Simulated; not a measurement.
# K2SiF6, PBE: a self-consistent calculation at fixed positions

Program: an electronic-structure code (development build), plane waves with its own PAW datasets. The cell is disordered. It was generated, and needn't be a real material.

## Input

Lengths are in Å, energies in eV and positions fractional. Keys for the starting density, mixing and convergence are left out.

```yaml
crystal:
  lattice:
    - [4.377842, 0.689864, -0.740323]
    - [-0.259229, 5.490045, -0.231739]
    - [-0.022367, 0.578025, 5.723806]
  atoms:
    - { symbol: K, position: [0.671319, 0.237958, 0.410472] }
    - { symbol: K, position: [0.121572, 0.930993, 0.003646] }
    - { symbol: Si, position: [0.19764, 0.442729, 0.709702] }
    - { symbol: F, position: [0.256455, 0.970942, 0.560633] }
    - { symbol: F, position: [0.652546, 0.716704, 0.260684] }
    - { symbol: F, position: [0.121738, 0.511503, 0.291125] }
    - { symbol: F, position: [0.559356, 0.176729, 0.859397] }
    - { symbol: F, position: [0.584543, 0.848942, 0.754866] }
    - { symbol: F, position: [0.017255, 0.770032, 0.434782] }
kpoints:
  mp_grid: { grid: [4, 4, 3], shift: [0.0, 0.5, 0.5] }
magnetization:
  spin_polarized: false
scf:
  occupations: { method: fermi_dirac }
  lower_state_search: "off"
hamiltonian:
  pseudopotentials: { kind: paw }
  xc: pbe
basis:
  ecutwfc: 420
```

## Result

- Free energy: -8553.1085 eV per cell, -950.3454 eV per atom (its zero depends on the PAW datasets)
- Energy extrapolated to zero smearing: -8553.0761 eV per cell
- Valence electrons: 64
- k-points at the start of the run: 24
- Spin: not polarised

Electrons near each atom are the smooth valence density's integral over a sphere (radii in Å: K 1.40, Si 1.40, F 0.96). The spheres may overlap, only waves up to 11 Å⁻¹ are summed, and the values aren't ionic charges.

| Atom | Electrons |
|---|---|
| K 1 | 7.86 |
| K 2 | 7.86 |
| Si 3 | 2.54 |
| F 4 | 6.58 |
| F 5 | 6.59 |
| F 6 | 6.63 |
| F 7 | 6.64 |
| F 8 | 6.60 |
| F 9 | 6.57 |

Long-wave Fourier components of the smooth valence density, as its integral over the cell times exp(-iG·r), in electrons:

| h k l | d, Å | Re | Im |
|---|---|---|---|
| 0 0 1 | 5.669 | -9.26 | -3.19 |
| 0 1 0 | 5.449 | 10.9 | 9.09 |
| 1 0 0 | 4.406 | -2.33 | -1.02 |
| 0 1 1 | 4.090 | 7.93 | 10.8 |
| 1 0 -1 | 3.785 | -5.30 | 10.7 |
| 0 1 -1 | 3.785 | -2.24 | -15.3 |
| 1 1 0 | 3.656 | -2.28 | 5.60 |
| 1 0 1 | 3.236 | -1.67 | -9.80 |
| 1 -1 0 | 3.234 | -7.79 | -9.37 |
| 1 1 -1 | 3.193 | -2.46 | -0.01 |
| 1 -1 -1 | 3.031 | 4.16 | 5.91 |
| 1 1 1 | 2.965 | 2.90 | -2.51 |
| 0 0 2 | 2.834 | -2.65 | 12.9 |
| 0 2 0 | 2.724 | -5.69 | 4.37 |

This state isn't known to be the ground state.
